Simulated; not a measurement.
# O6BaPb, Hartree-Fock: a self-consistent calculation at fixed positions

Program: an electronic-structure code (development build), plane waves with its own PAW datasets. The cell is a known structure type with other elements put in, at an estimated volume. It was generated, and needn't be a real material.

## Input

Lengths are in Å, energies in eV and positions fractional. Keys for the starting density, mixing and convergence are left out.

```yaml
crystal:
  lattice:
    - [4.624341, 0.0, 0.0]
    - [-0.549944, 4.591525, 0.0]
    - [-0.549944, -0.619745, 4.549506]
  atoms:
    - { symbol: O, position: [0.272, 0.272, 0.861] }
    - { symbol: O, position: [0.861, 0.272, 0.272] }
    - { symbol: O, position: [0.272, 0.861, 0.272] }
    - { symbol: O, position: [0.728, 0.728, 0.139] }
    - { symbol: O, position: [0.728, 0.139, 0.728] }
    - { symbol: O, position: [0.139, 0.728, 0.728] }
    - { symbol: Ba, position: [0.5, 0.5, 0.5] }
    - { symbol: Pb, position: [0.0, 0.0, 0.0] }
kpoints:
  mp_grid: { grid: [2, 2, 2], shift: [0, 0, 0] }
magnetization:
  spin_polarized: false
scf:
  occupations: { method: fermi_dirac, width: 0.0418 }
hamiltonian:
  pseudopotentials: { kind: paw }
  xc: hf
basis:
  ecutwfc: 420
```

## Result

The hybrid ran on the mesh above. Its free energy and density were then corrected to a 4×4×4 mesh, by adding the change that a PBE run showed between the two meshes.

- Free energy: -20975.4949 eV per cell, -2621.9369 eV per atom (its zero depends on the PAW datasets)
- Valence electrons: 60
- k-points at the start of the run: 4
- Spin: not polarised

Electrons near each atom are the smooth valence density's integral over a sphere (radii in Å: O 0.95, Ba 1.40, Pb 1.40). The spheres may overlap, only waves up to 11 Å⁻¹ are summed, and the values aren't ionic charges.

| Atom | Electrons |
|---|---|
| O 1 | 5.62 |
| O 2 | 5.62 |
| O 3 | 5.62 |
| O 4 | 5.62 |
| O 5 | 5.62 |
| O 6 | 5.62 |
| Ba 7 | 7.51 |
| Pb 8 | 13.68 |

Long-wave Fourier components of the smooth valence density, as its integral over the cell times exp(-iG·r), in electrons:

| h k l | d, Å | Re | Im |
|---|---|---|---|
| 0 1 0 | 4.550 | 7.98 | 0.00 |
| 0 0 1 | 4.550 | 7.98 | 0.00 |
| 1 0 0 | 4.550 | 7.98 | 0.00 |
| 0 1 -1 | 3.459 | 5.74 | 0.00 |
| 1 -1 0 | 3.459 | 5.74 | 0.00 |
| 1 0 -1 | 3.459 | 5.74 | 0.00 |
| 0 1 1 | 3.020 | 14.0 | 0.00 |
| 1 0 1 | 3.020 | 14.0 | 0.00 |
| 1 1 0 | 3.020 | 14.0 | 0.00 |
| 1 -1 1 | 2.753 | 10.9 | 0.00 |
| 1 -1 -1 | 2.753 | 10.9 | 0.00 |
| 1 1 -1 | 2.753 | 10.9 | 0.00 |
| 1 1 1 | 2.331 | -13.9 | 0.00 |
| 0 2 0 | 2.275 | -7.73 | 0.00 |

A later search on this cell and these settings reached a lower state, so the state above isn't the ground state.
